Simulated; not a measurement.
# F6Fe, r2SCAN: a self-consistent calculation at fixed positions

Program: an electronic-structure code (development build), plane waves with its own PAW datasets. The system is an isolated atom, molecule or cluster in a periodic box.

## Input

Lengths are in Å, energies in eV and positions fractional. Keys for the starting density, mixing and convergence are left out.

```yaml
crystal:
  lattice:
    - [13.529098, 0.0, 0.0]
    - [0.0, 13.617567, 0.0]
    - [0.0, 0.0, 13.477983]
  atoms:
    - { symbol: F, position: [0.481056514, 0.62591911, 0.460134196] }
    - { symbol: F, position: [0.544926354, 0.466434201, 0.377955044] }
    - { symbol: F, position: [0.623472947, 0.530177027, 0.541035383] }
    - { symbol: F, position: [0.376527053, 0.465531038, 0.457129851] }
    - { symbol: F, position: [0.450796861, 0.531572552, 0.622044956] }
    - { symbol: F, position: [0.519729942, 0.37408089, 0.540289686] }
    - { symbol: Fe, position: [0.500132992, 0.501647469, 0.498708681], spin: 4 }
kpoints:
  mp_grid: { grid: [1, 1, 1], shift: [0.0, 0.0, 0.0] }
magnetization:
  spin_polarized: true
scf:
  occupations: { method: fermi_dirac }
hamiltonian:
  pseudopotentials: { kind: paw }
  xc: r2scan
basis:
  ecutwfc: 500
```

## Result

- Free energy: -9337.2605 eV per cell, -1333.8944 eV per atom (its zero depends on the PAW datasets)
- Energy extrapolated to zero smearing: -9337.1623 eV per cell
- Valence electrons: 58
- k-points at the start of the run: 1
- Spin: collinear
- Total spin moment of the cell: about 4.0 μB

Electrons near each atom are the smooth valence density's integral over a sphere (radii in Å: F 0.96, Fe 1.40). The spheres may overlap, only waves up to 11 Å⁻¹ are summed, and the values aren't ionic charges. The spin moments are the program's own, from other spheres that don't overlap.

| Atom | Electrons | Spin moment, μB |
|---|---|---|
| F 1 | 6.59 | 0.19 |
| F 2 | 6.58 | 0.21 |
| F 3 | 6.58 | 0.21 |
| F 4 | 6.56 | 0.24 |
| F 5 | 6.56 | 0.24 |
| F 6 | 6.55 | 0.26 |
| Fe 7 | 17.34 | 2.34 |

Long-wave Fourier components of the smooth valence density, as its integral over the cell times exp(-iG·r), in electrons:

| h k l | d, Å | Re | Im |
|---|---|---|---|
| 0 1 0 | 13.618 | -52.3 | -0.11 |
| 1 0 0 | 13.529 | -52.4 | -0.13 |
| 0 0 1 | 13.478 | -52.2 | -0.18 |
| 1 1 0 | 9.598 | 47.0 | 0.18 |
| 1 -1 0 | 9.598 | 46.9 | 0.05 |
| 0 1 1 | 9.579 | 46.7 | 0.23 |
| 0 1 -1 | 9.579 | 47.2 | -0.09 |
| 1 0 1 | 9.548 | 46.9 | 0.26 |
| 1 0 -1 | 9.548 | 47.2 | -0.13 |
| 1 1 1 | 7.818 | -41.9 | -0.20 |
| 1 1 -1 | 7.818 | -41.9 | 0.04 |
| 1 -1 1 | 7.818 | -42.1 | -0.26 |
| 1 -1 -1 | 7.818 | -42.2 | 0.21 |
| 0 2 0 | 6.809 | 38.7 | 0.18 |

This state isn't known to be the ground state.
